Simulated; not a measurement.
# K, r2SCAN: a self-consistent calculation at fixed positions

Program: an electronic-structure code (development build), plane waves with its own PAW datasets. The system is an isolated atom, molecule or cluster in a periodic box.

## Input

Lengths are in Å, energies in eV and positions fractional. Keys for the starting density, mixing and convergence are left out.

```yaml
crystal:
  lattice:
    - [10.322159, 0.0, 0.0]
    - [0.0, 11.580949, 0.0]
    - [0.0, 0.0, 11.842706]
  atoms:
    - { symbol: K, position: [0.881065, 0.472207, 0.764409] }
kpoints:
  mp_grid: { grid: [1, 1, 1], shift: [0.0, 0.0, 0.0] }
magnetization:
  spin_polarized: false
scf:
  occupations: { method: fermi_dirac }
  lower_state_search: "off"
hamiltonian:
  pseudopotentials: { kind: paw }
  xc: r2scan
basis:
  ecutwfc: 500
```

## Result

- Free energy: -1541.5296 eV per cell, -1541.5296 eV per atom (its zero depends on the PAW datasets)
- Energy extrapolated to zero smearing: -1541.4603 eV per cell
- Valence electrons: 9
- k-points at the start of the run: 1
- Spin: not polarised

Electrons near each atom are the smooth valence density's integral over a sphere (radii in Å: K 1.40). The spheres may overlap, only waves up to 11 Å⁻¹ are summed, and the values aren't ionic charges.

| Atom | Electrons |
|---|---|
| K 1 | 7.78 |

Long-wave Fourier components of the smooth valence density, as its integral over the cell times exp(-iG·r), in electrons:

| h k l | d, Å | Re | Im |
|---|---|---|---|
| 0 0 1 | 11.843 | 0.76 | 8.38 |
| 0 1 0 | 11.581 | -8.25 | -1.46 |
| 1 0 0 | 10.322 | 6.03 | 5.59 |
| 0 1 1 | 8.280 | 0.67 | -7.91 |
| 0 1 -1 | 8.280 | -2.08 | 7.66 |
| 1 0 1 | 7.781 | -4.77 | 6.18 |
| 1 0 -1 | 7.781 | 5.80 | -5.22 |
| 1 1 0 | 7.706 | -4.71 | -6.20 |
| 1 -1 0 | 7.706 | -6.55 | -4.22 |
| 1 1 1 | 6.459 | 5.51 | -5.02 |
| 1 1 -1 | 6.459 | -6.32 | 3.95 |
| 1 -1 1 | 6.459 | 3.45 | -6.60 |
| 1 -1 -1 | 6.459 | -4.59 | 5.87 |
| 0 0 2 | 5.921 | -7.16 | 1.31 |

This state isn't known to be the ground state.
